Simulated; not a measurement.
# Cr2Co2As2F2, PBE with spin-orbit coupling: a self-consistent calculation at fixed positions

Program: an electronic-structure code (development build), plane waves with its own PAW datasets. The cell is a known structure type with other elements put in, at an estimated volume. It was generated, and needn't be a real material.

## Input

Lengths are in Å, energies in eV and positions fractional. Keys for the starting density, mixing and convergence are left out.

```yaml
crystal:
  lattice:
    - [3.63092, 0.0, 0.0]
    - [0.0, 3.63092, 0.0]
    - [0.0, 0.0, 7.569484]
  atoms:
    - { symbol: Cr, position: [0.25, 0.25, 0.13964] }
    - { symbol: Cr, position: [0.75, 0.75, 0.86036] }
    - { symbol: Co, position: [0.75, 0.25, 0.5] }
    - { symbol: Co, position: [0.25, 0.75, 0.5] }
    - { symbol: As, position: [0.25, 0.25, 0.65602] }
    - { symbol: As, position: [0.75, 0.75, 0.34398] }
    - { symbol: F, position: [0.75, 0.25, 0.0] }
    - { symbol: F, position: [0.25, 0.75, 0.0] }
kpoints:
  mp_grid: { grid: [5, 5, 3], shift: [0.0, 0.0, 0.0] }
magnetization:
  noncollinear: true
  spin_orbit: true
scf:
  occupations: { method: fermi_dirac }
hamiltonian:
  pseudopotentials: { kind: paw_fr }
  xc: pbe
basis:
  ecutwfc: 420
```

## Result

- Free energy: -28332.7862 eV per cell, -3541.5983 eV per atom (its zero depends on the PAW datasets)
- Energy extrapolated to zero smearing: -28332.5454 eV per cell
- Valence electrons: 106
- k-points at the start of the run: 12
- Spin: spinor wavefunctions, with every site's spin moment under 0.01 μB

Electrons near each atom are the smooth valence density's integral over a sphere (radii in Å: Cr 1.40, Co 1.39, As 1.40, F 0.96). The spheres may overlap, only waves up to 11 Å⁻¹ are summed, and the values aren't ionic charges.

| Atom | Electrons |
|---|---|
| Cr 1 | 13.17 |
| Cr 2 | 13.17 |
| Co 3 | 17.77 |
| Co 4 | 17.77 |
| As 5 | 14.92 |
| As 6 | 14.92 |
| F 7 | 6.74 |
| F 8 | 6.74 |

Long-wave Fourier components of the smooth valence density, as its integral over the cell times exp(-iG·r), in electrons:

| h k l | d, Å | Re | Im |
|---|---|---|---|
| 0 0 1 | 7.569 | -17.9 | 0.00 |
| 0 0 2 | 3.785 | 27.1 | 0.00 |
| 0 1 1 | 3.274 | 2.46 | 0.00 |
| 0 1 -1 | 3.274 | -2.46 | 0.00 |
| 1 0 1 | 3.274 | 2.46 | 0.00 |
| 1 0 -1 | 3.274 | -2.46 | 0.00 |
| 0 1 2 | 2.620 | -33.6 | 0.00 |
| 0 1 -2 | 2.620 | 33.6 | 0.00 |
| 1 0 2 | 2.620 | -33.6 | 0.00 |
| 1 0 -2 | 2.620 | 33.6 | 0.00 |
| 1 1 0 | 2.567 | -1.80 | 0.00 |
| 1 -1 0 | 2.567 | 1.80 | 0.00 |
| 0 0 3 | 2.523 | -10.3 | 0.00 |
| 1 1 1 | 2.431 | -13.6 | 0.00 |

A later search on this cell and these settings reached a state 433 meV per atom lower, so the state above isn't the ground state.
